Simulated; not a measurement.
# Cu2Ti4S8, r2SCAN: a self-consistent calculation at fixed positions

Program: an electronic-structure code (development build), plane waves with its own PAW datasets. The cell is a slab in vacuum. It was generated, and needn't be a real material.

## Input

Lengths are in Å, energies in eV and positions fractional. Keys for the starting density, mixing and convergence are left out.

```yaml
crystal:
  lattice:
    - [7.242091, 0.0, 0.0]
    - [3.422087, -6.319332, 0.0]
    - [0.0, 0.0, 21.66694161]
  atoms:
    - { symbol: Cu, position: [0.360772, 0.367439, 0.57334612] }
    - { symbol: Cu, position: [0.04346, 0.043697, 0.49880101] }
    - { symbol: Ti, position: [0.524212, 0.542864, 0.40716133] }
    - { symbol: Ti, position: [0.027852, 0.570961, 0.39230271] }
    - { symbol: Ti, position: [0.569865, 0.039067, 0.40607765] }
    - { symbol: Ti, position: [0.677306, 0.722382, 0.52681126] }
    - { symbol: S, position: [0.539673, 0.567905, 0.60255494] }
    - { symbol: S, position: [0.404084, 0.867906, 0.4640649] }
    - { symbol: S, position: [0.509026, 0.055162, 0.60044159] }
    - { symbol: S, position: [0.019768, 0.056222, 0.60509439] }
    - { symbol: S, position: [0.987887, 0.586666, 0.60769729] }
    - { symbol: S, position: [0.837809, 0.897051, 0.45327438] }
    - { symbol: S, position: [0.360997, 0.396725, 0.45864477] }
    - { symbol: S, position: [0.844641, 0.420469, 0.46233478] }
kpoints:
  mp_grid: { grid: [3, 3, 1], shift: [0.0, 0.0, 0.0] }
magnetization:
  spin_polarized: false
scf:
  occupations: { method: fermi_dirac }
  lower_state_search: "off"
hamiltonian:
  pseudopotentials: { kind: paw }
  xc: r2scan
efield:
  axis: 3
  dipole_correction: true
basis:
  ecutwfc: 500
```

## Result

- Free energy: -30526.1760 eV per cell, -2180.4411 eV per atom (its zero depends on the PAW datasets)
- Energy extrapolated to zero smearing: -30525.8461 eV per cell
- Valence electrons: 134
- k-points at the start of the run: 5
- Spin: not polarised

Electrons near each atom are the smooth valence density's integral over a sphere (radii in Å: Cu 1.40, Ti 1.40, S 1.32). The spheres may overlap, only waves up to 11 Å⁻¹ are summed, and the values aren't ionic charges.

| Atom | Electrons |
|---|---|
| Cu 1 | 18.59 |
| Cu 2 | 18.40 |
| Ti 3 | 10.91 |
| Ti 4 | 10.56 |
| Ti 5 | 11.15 |
| Ti 6 | 10.99 |
| S 7 | 5.06 |
| S 8 | 5.57 |
| S 9 | 5.20 |
| S 10 | 4.89 |
| S 11 | 4.97 |
| S 12 | 5.72 |
| S 13 | 5.46 |
| S 14 | 5.45 |

Long-wave Fourier components of the smooth valence density, as its integral over the cell times exp(-iG·r), in electrons:

| h k l | d, Å | Re | Im |
|---|---|---|---|
| 0 0 1 | 21.667 | -118 | -1.67 |
| 0 0 2 | 10.834 | 77.2 | 2.86 |
| 0 0 3 | 7.222 | -29.2 | -3.30 |
| 1 0 0 | 6.368 | -10.2 | -1.70 |
| 0 1 0 | 6.319 | -6.37 | -0.36 |
| 1 1 0 | 6.198 | -4.72 | 9.35 |
| 1 0 1 | 6.110 | 14.4 | 0.78 |
| 1 0 -1 | 6.110 | 1.47 | 2.24 |
| 0 1 1 | 6.067 | 9.62 | 1.04 |
| 0 1 -1 | 6.067 | -3.47 | 0.20 |
| 1 1 1 | 5.959 | 1.85 | -4.17 |
| 1 1 -1 | 5.959 | 3.00 | -7.77 |
| 1 0 2 | 5.490 | -12.7 | 0.93 |
| 1 0 -2 | 5.490 | 9.55 | -2.59 |

This state isn't known to be the ground state.
